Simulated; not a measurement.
# Cd2Cu2F8, PBEsol: a self-consistent calculation at fixed positions

Program: an electronic-structure code (development build), plane waves with its own PAW datasets. The cell is strained, with displaced atoms. It was generated, and needn't be a real material.

## Input

Lengths are in Å, energies in eV and positions fractional. Keys for the starting density, mixing and convergence are left out.

```yaml
crystal:
  lattice:
    - [-0.036228, 5.241446, -0.008822]
    - [5.210906, -0.036228, -0.020828]
    - [2.607509, 2.611152, -5.137976]
  atoms:
    - { symbol: Cd, position: [0.266987, 0.247665, 0.495775] }
    - { symbol: Cd, position: [0.739938, 0.751231, 0.51695] }
    - { symbol: Cu, position: [0.505764, 0.017043, 0.986009] }
    - { symbol: Cu, position: [0.990178, 0.490802, 0.009465] }
    - { symbol: F, position: [0.813923, 0.299887, 0.7413] }
    - { symbol: F, position: [0.311592, 0.441086, 0.741433] }
    - { symbol: F, position: [0.437839, 0.940238, 0.749667] }
    - { symbol: F, position: [0.959267, 0.802179, 0.745977] }
    - { symbol: F, position: [0.683427, 0.568673, 0.25505] }
    - { symbol: F, position: [0.198182, 0.684282, 0.261977] }
    - { symbol: F, position: [0.069181, 0.200146, 0.235966] }
    - { symbol: F, position: [0.546284, 0.061777, 0.260053] }
kpoints:
  mp_grid: { grid: [4, 4, 4], shift: [0.5, 0.0, 0.0] }
magnetization:
  spin_polarized: false
scf:
  occupations: { method: fermi_dirac }
  lower_state_search: "off"
hamiltonian:
  pseudopotentials: { kind: paw }
  xc: pbesol
total_charge: 1
basis:
  ecutwfc: 420
```

## Result

- Free energy: -35955.5694 eV per cell, -2996.2975 eV per atom (its zero depends on the PAW datasets)
- Energy extrapolated to zero smearing: -35955.4684 eV per cell
- Valence electrons: 133
- k-points at the start of the run: 32
- Spin: not polarised

Electrons near each atom are the smooth valence density's integral over a sphere (radii in Å: Cd 1.40, Cu 1.40, F 0.96). The spheres may overlap, only waves up to 11 Å⁻¹ are summed, and the values aren't ionic charges.

| Atom | Electrons |
|---|---|
| Cd 1 | 18.64 |
| Cd 2 | 18.53 |
| Cu 3 | 19.12 |
| Cu 4 | 19.10 |
| F 5 | 6.69 |
| F 6 | 6.65 |
| F 7 | 6.68 |
| F 8 | 6.66 |
| F 9 | 6.65 |
| F 10 | 6.64 |
| F 11 | 6.67 |
| F 12 | 6.66 |

Long-wave Fourier components of the smooth valence density, as its integral over the cell times exp(-iG·r), in electrons:

| h k l | d, Å | Re | Im |
|---|---|---|---|
| 0 0 1 | 5.123 | -1.63 | 1.84 |
| 1 0 1 | 4.673 | 1.11 | 0.28 |
| 1 0 0 | 4.660 | -3.33 | -0.26 |
| 0 1 1 | 4.659 | -1.98 | -0.21 |
| 0 1 0 | 4.630 | -0.12 | -2.67 |
| 1 -1 0 | 3.721 | -8.85 | -1.74 |
| 1 1 1 | 3.670 | -9.23 | -1.18 |
| 1 -1 -1 | 3.015 | -54.8 | 0.36 |
| 1 -1 1 | 3.006 | -53.8 | -0.43 |
| 1 1 2 | 2.995 | -56.1 | 2.08 |
| 1 1 0 | 2.972 | -55.1 | 0.63 |
| 0 1 2 | 2.867 | 2.09 | 1.77 |
| 1 0 2 | 2.866 | 1.77 | -2.99 |
| 1 0 -1 | 2.857 | 4.67 | 2.39 |

This state isn't known to be the ground state.
